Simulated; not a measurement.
# Sn2SrAl2, PBE: a self-consistent calculation at fixed positions

Program: an electronic-structure code (development build), plane waves with its own PAW datasets. The cell is a known structure type with other elements put in, then strained and with its atoms displaced. It was generated, and needn't be a real material.

## Input

Lengths are in Å, energies in eV and positions fractional. Keys for the starting density, mixing and convergence are left out.

```yaml
crystal:
  lattice:
    - [0.058346, 4.419406, 0.067362]
    - [4.413209, 0.058346, -0.058458]
    - [2.309112, 2.154372, -5.537994]
  atoms:
    - { symbol: Sn, position: [0.32764, 0.321499, 0.291245] }
    - { symbol: Sn, position: [0.525361, 0.615819, 0.78599] }
    - { symbol: Sr, position: [0.019306, 0.982399, 0.990115] }
    - { symbol: Al, position: [0.777807, 0.281972, 0.528444] }
    - { symbol: Al, position: [0.271403, 0.722754, 0.531535] }
kpoints:
  mp_grid: { grid: [4, 5, 3], shift: [0.5, 0.0, 0.5] }
magnetization:
  spin_polarized: false
scf:
  occupations: { method: fermi_dirac }
  lower_state_search: "off"
hamiltonian:
  pseudopotentials: { kind: paw }
  xc: pbe
basis:
  ecutwfc: 420
```

## Result

- Free energy: -16665.4214 eV per cell, -3333.0843 eV per atom (its zero depends on the PAW datasets)
- Energy extrapolated to zero smearing: -16665.3912 eV per cell
- Valence electrons: 44
- k-points at the start of the run: 30
- Spin: not polarised

Electrons near each atom are the smooth valence density's integral over a sphere (radii in Å: Sn 1.40, Sr 1.40, Al 1.40). The spheres may overlap, only waves up to 11 Å⁻¹ are summed, and the values aren't ionic charges.

| Atom | Electrons |
|---|---|
| Sn 1 | 12.66 |
| Sn 2 | 12.76 |
| Sr 3 | 8.15 |
| Al 4 | 2.32 |
| Al 5 | 2.59 |

Long-wave Fourier components of the smooth valence density, as its integral over the cell times exp(-iG·r), in electrons:

| h k l | d, Å | Re | Im |
|---|---|---|---|
| 0 0 1 | 5.539 | 3.46 | 1.31 |
| 1 0 0 | 4.147 | -8.63 | -8.25 |
| 0 1 1 | 4.137 | -9.51 | 1.73 |
| 0 1 0 | 4.060 | -6.31 | -1.68 |
| 1 0 1 | 4.059 | -5.06 | -2.90 |
| 1 1 1 | 3.164 | 19.4 | 7.68 |
| 1 -1 0 | 3.080 | 18.9 | 3.28 |
| 1 0 -1 | 2.877 | 11.4 | 5.33 |
| 0 1 2 | 2.870 | 13.6 | -1.71 |
| 0 1 -1 | 2.794 | 15.6 | 5.51 |
| 1 0 2 | 2.791 | 16.9 | -0.25 |
| 0 0 2 | 2.769 | -8.85 | 7.43 |
| 1 1 0 | 2.751 | 5.02 | 0.01 |
| 1 1 2 | 2.744 | 3.69 | -0.08 |

This state isn't known to be the ground state.
